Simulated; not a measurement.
# In2Sb4S8Br2, PBE: a self-consistent calculation at fixed positions

Program: an electronic-structure code (development build), plane waves with its own PAW datasets. The cell is a known structure type with other elements put in, at an estimated volume. It was generated, and needn't be a real material.

## Input

Lengths are in Å, energies in eV and positions fractional. Keys for the starting density, mixing and convergence are left out.

```yaml
crystal:
  lattice:
    - [0.0, 3.929469, 0.0]
    - [10.197767, -1.964734, 0.0]
    - [-4.669057, 1.964734, -10.336977]
  atoms:
    - { symbol: In, position: [0.33726, 0.11451, 0.43999] }
    - { symbol: In, position: [0.66274, 0.88549, 0.56001] }
    - { symbol: Sb, position: [0.04708, 0.31675, 0.22259] }
    - { symbol: Sb, position: [0.95292, 0.68325, 0.77741] }
    - { symbol: Sb, position: [0.29768, 0.68734, 0.09198] }
    - { symbol: Sb, position: [0.70232, 0.31266, 0.90802] }
    - { symbol: S, position: [0.21209, 0.07956, 0.65538] }
    - { symbol: S, position: [0.78791, 0.92044, 0.34462] }
    - { symbol: S, position: [0.67978, 0.50055, 0.14099] }
    - { symbol: S, position: [0.32022, 0.49945, 0.85901] }
    - { symbol: S, position: [0.46155, 0.1378, 0.2147] }
    - { symbol: S, position: [0.53845, 0.8622, 0.7853] }
    - { symbol: S, position: [0.0972, 0.17155, 0.97715] }
    - { symbol: S, position: [0.9028, 0.82845, 0.02285] }
    - { symbol: Br, position: [0.89565, 0.3259, 0.5346] }
    - { symbol: Br, position: [0.10435, 0.6741, 0.4654] }
kpoints:
  mp_grid: { grid: [5, 2, 2], shift: [0.0, 0.5, 0.0] }
magnetization:
  spin_polarized: false
scf:
  occupations: { method: fermi_dirac }
  lower_state_search: "off"
hamiltonian:
  pseudopotentials: { kind: paw }
  xc: pbe
basis:
  ecutwfc: 420
```

## Result

- Free energy: -49923.1001 eV per cell, -3120.1938 eV per atom (its zero depends on the PAW datasets)
- Energy extrapolated to zero smearing: -49923.0999 eV per cell
- Valence electrons: 148
- k-points at the start of the run: 10
- Spin: not polarised

Electrons near each atom are the smooth valence density's integral over a sphere (radii in Å: In 1.40, Sb 1.40, S 1.32, Br 1.40). The spheres may overlap, only waves up to 11 Å⁻¹ are summed, and the values aren't ionic charges.

| Atom | Electrons |
|---|---|
| In 1 | 11.33 |
| In 2 | 11.33 |
| Sb 3 | 12.85 |
| Sb 4 | 12.85 |
| Sb 5 | 12.83 |
| Sb 6 | 12.83 |
| S 7 | 5.24 |
| S 8 | 5.24 |
| S 9 | 5.22 |
| S 10 | 5.22 |
| S 11 | 5.21 |
| S 12 | 5.21 |
| S 13 | 5.20 |
| S 14 | 5.20 |
| Br 15 | 6.07 |
| Br 16 | 6.07 |

Long-wave Fourier components of the smooth valence density, as its integral over the cell times exp(-iG·r), in electrons:

| h k l | d, Å | Re | Im |
|---|---|---|---|
| 0 0 1 | 10.337 | 7.40 | 0.00 |
| 0 1 0 | 9.294 | 1.34 | 0.00 |
| 0 1 -1 | 8.992 | -10.9 | 0.00 |
| 0 1 1 | 5.822 | -40.1 | 0.00 |
| 0 1 -2 | 5.601 | -3.44 | 0.00 |
| 0 0 2 | 5.168 | 6.97 | 0.00 |
| 0 2 -1 | 5.095 | -13.4 | 0.00 |
| 0 2 0 | 4.647 | -27.3 | 0.00 |
| 0 2 -2 | 4.496 | -1.08 | 0.00 |
| 0 1 2 | 3.888 | 21.9 | 0.00 |
| 1 0 0 | 3.839 | 8.45 | 0.00 |
| 1 -1 1 | 3.839 | 8.45 | 0.00 |
| 0 1 -3 | 3.777 | -21.0 | 0.00 |
| 1 0 1 | 3.723 | -11.6 | 0.00 |

This state isn't known to be the ground state.
